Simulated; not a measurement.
# Au3PdSi4Lu2, a composed functional: a self-consistent calculation at fixed positions

Program: an electronic-structure code (development build), plane waves with its own PAW datasets. The cell is a crystal's, with a point defect. It was generated, and needn't be a real material.

## Input

Lengths are in Å, energies in eV and positions fractional. Keys for the starting density, mixing and convergence are left out.

```yaml
crystal:
  lattice:
    - [-2.220883, 2.1409, 5.276098]
    - [4.255748, -0.050517, -0.05625]
    - [2.119849, 6.113398, -5.189641]
  atoms:
    - { symbol: Au, position: [0.124737, 0.24802, 0.60923] }
    - { symbol: Pd, position: [0.612168, 0.241531, 0.118139] }
    - { symbol: Au, position: [0.388089, 0.735296, 0.885667] }
    - { symbol: Au, position: [0.899958, 0.759802, 0.390542] }
    - { symbol: Si, position: [0.077237, 0.358543, 0.32722] }
    - { symbol: Si, position: [0.557891, 0.394125, 0.821906] }
    - { symbol: Si, position: [0.436954, 0.643751, 0.198659] }
    - { symbol: Si, position: [0.953391, 0.66646, 0.691123] }
    - { symbol: Lu, position: [0.011559, 0.973918, 0.010948] }
    - { symbol: Lu, position: [0.491672, 0.994277, 0.515219] }
kpoints:
  mp_grid: { grid: [4, 5, 3], shift: [0.5, 0.0, 0.5] }
magnetization:
  spin_polarized: false
scf:
  occupations: { method: cold, width: 0.0348 }
  lower_state_search: "off"
hamiltonian:
  pseudopotentials: { kind: paw }
  xc: { exchange: pbe, correlation: vwn5 }
basis:
  ecutwfc: 420
```

## Result

- Free energy: -78988.7847 eV per cell, -7898.8785 eV per atom (its zero depends on the PAW datasets)
- Energy extrapolated to zero smearing: -78988.7843 eV per cell
- Valence electrons: 141
- k-points at the start of the run: 30
- Spin: not polarised

Electrons near each atom are the smooth valence density's integral over a sphere (radii in Å: Au 1.40, Pd 1.40, Si 1.40, Lu 1.40). The spheres may overlap, only waves up to 11 Å⁻¹ are summed, and the values aren't ionic charges.

| Atom | Electrons |
|---|---|
| Au 1 | 18.36 |
| Pd 2 | 17.57 |
| Au 3 | 18.23 |
| Au 4 | 18.24 |
| Si 5 | 3.94 |
| Si 6 | 3.77 |
| Si 7 | 3.57 |
| Si 8 | 3.75 |
| Lu 9 | 22.73 |
| Lu 10 | 22.76 |

Long-wave Fourier components of the smooth valence density, as its integral over the cell times exp(-iG·r), in electrons:

| h k l | d, Å | Re | Im |
|---|---|---|---|
| 0 0 1 | 7.623 | -1.72 | 0.77 |
| 1 0 0 | 5.376 | 0.19 | -5.53 |
| 1 0 -1 | 5.224 | -20.7 | 5.28 |
| 1 -1 -1 | 3.976 | 32.7 | -1.47 |
| 0 1 0 | 3.905 | 34.3 | 4.65 |
| 1 0 1 | 3.864 | 24.5 | -2.87 |
| 0 0 2 | 3.811 | 41.5 | -5.51 |
| 1 -1 0 | 3.777 | 1.54 | -4.18 |
| 1 0 -2 | 3.699 | 2.28 | -4.96 |
| 0 1 1 | 3.678 | -2.45 | 1.58 |
| 1 -1 -2 | 3.317 | 3.00 | -5.99 |
| 0 1 -1 | 3.303 | -0.51 | 3.82 |
| 1 -1 1 | 2.997 | -8.57 | -3.32 |
| 0 1 2 | 2.927 | -7.76 | -3.75 |

This state isn't known to be the ground state.
